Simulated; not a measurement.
# Ni4Sc2Ga2Cl4Os, r2SCAN: a self-consistent calculation at fixed positions

Program: an electronic-structure code (development build), plane waves with its own PAW datasets. The cell is a stack of two films. It was generated, and needn't be a real material.

## Input

Lengths are in Å, energies in eV and positions fractional. Keys for the starting density, mixing and convergence are left out.

```yaml
crystal:
  lattice:
    - [6.038562, 7.9e-05, 9.7e-05]
    - [5.2e-05, 4.013233, -1.3e-05]
    - [0.000166, -3.2e-05, 10.324984]
  atoms:
    - { symbol: Ni, position: [0.350672, 0.390972, 0.145665] }
    - { symbol: Ni, position: [0.866943, 0.930146, 0.353271] }
    - { symbol: Ni, position: [0.857884, 0.442494, 0.11007] }
    - { symbol: Ni, position: [0.358708, 0.849132, 0.366372] }
    - { symbol: Sc, position: [0.640056, 0.887132, 0.098331] }
    - { symbol: Sc, position: [0.120534, 0.397141, 0.383792] }
    - { symbol: Ga, position: [0.117016, 0.915233, 0.106452] }
    - { symbol: Ga, position: [0.619166, 0.330583, 0.374281] }
    - { symbol: Cl, position: [0.126799, 0.719064, 0.820709] }
    - { symbol: Cl, position: [0.691986, 0.72122, 0.625294] }
    - { symbol: Os, position: [0.86363, 0.198801, 0.716344] }
    - { symbol: Cl, position: [0.18857, 0.181622, 0.612478] }
    - { symbol: Cl, position: [0.642612, 0.296789, 0.8858] }
kpoints:
  mp_grid: { grid: [3, 5, 2], shift: [0.0, 0.0, 0.0] }
magnetization:
  spin_polarized: false
scf:
  occupations: { method: fermi_dirac }
  lower_state_search: "off"
hamiltonian:
  pseudopotentials: { kind: paw }
  xc: r2scan
basis:
  ecutwfc: 500
```

## Result

- Free energy: -50976.0374 eV per cell, -3921.2336 eV per atom (its zero depends on the PAW datasets)
- Energy extrapolated to zero smearing: -50975.9160 eV per cell
- Valence electrons: 164
- k-points at the start of the run: 16
- Spin: not polarised

Electrons near each atom are the smooth valence density's integral over a sphere (radii in Å: Ni 1.38, Sc 1.40, Ga 1.40, Cl 1.28, Os 1.40). The spheres may overlap, only waves up to 11 Å⁻¹ are summed, and the values aren't ionic charges.

| Atom | Electrons |
|---|---|
| Ni 1 | 17.49 |
| Ni 2 | 17.60 |
| Ni 3 | 17.64 |
| Ni 4 | 17.54 |
| Sc 5 | 9.66 |
| Sc 6 | 9.72 |
| Ga 7 | 12.02 |
| Ga 8 | 12.08 |
| Cl 9 | 6.15 |
| Cl 10 | 6.25 |
| Os 11 | 14.83 |
| Cl 12 | 6.38 |
| Cl 13 | 6.35 |

Long-wave Fourier components of the smooth valence density, as its integral over the cell times exp(-iG·r), in electrons:

| h k l | d, Å | Re | Im |
|---|---|---|---|
| 0 0 1 | 10.325 | -1.42 | -47.5 |
| 1 0 0 | 6.039 | 11.7 | 10.5 |
| 1 0 1 | 5.213 | -8.08 | 10.5 |
| 1 0 -1 | 5.213 | 13.0 | -7.90 |
| 0 0 2 | 5.162 | -14.9 | -5.64 |
| 0 1 0 | 4.013 | 2.70 | -9.97 |
| 1 0 2 | 3.924 | -5.23 | -11.3 |
| 1 0 -2 | 3.924 | -5.80 | 6.12 |
| 0 1 -1 | 3.741 | -23.9 | -5.38 |
| 0 1 1 | 3.741 | -7.15 | -1.46 |
| 0 0 3 | 3.442 | 14.7 | -59.3 |
| 1 1 0 | 3.342 | 16.9 | -0.38 |
| 1 -1 0 | 3.342 | -2.81 | 1.58 |
| 1 1 1 | 3.180 | 5.77 | 5.12 |

This state isn't known to be the ground state.
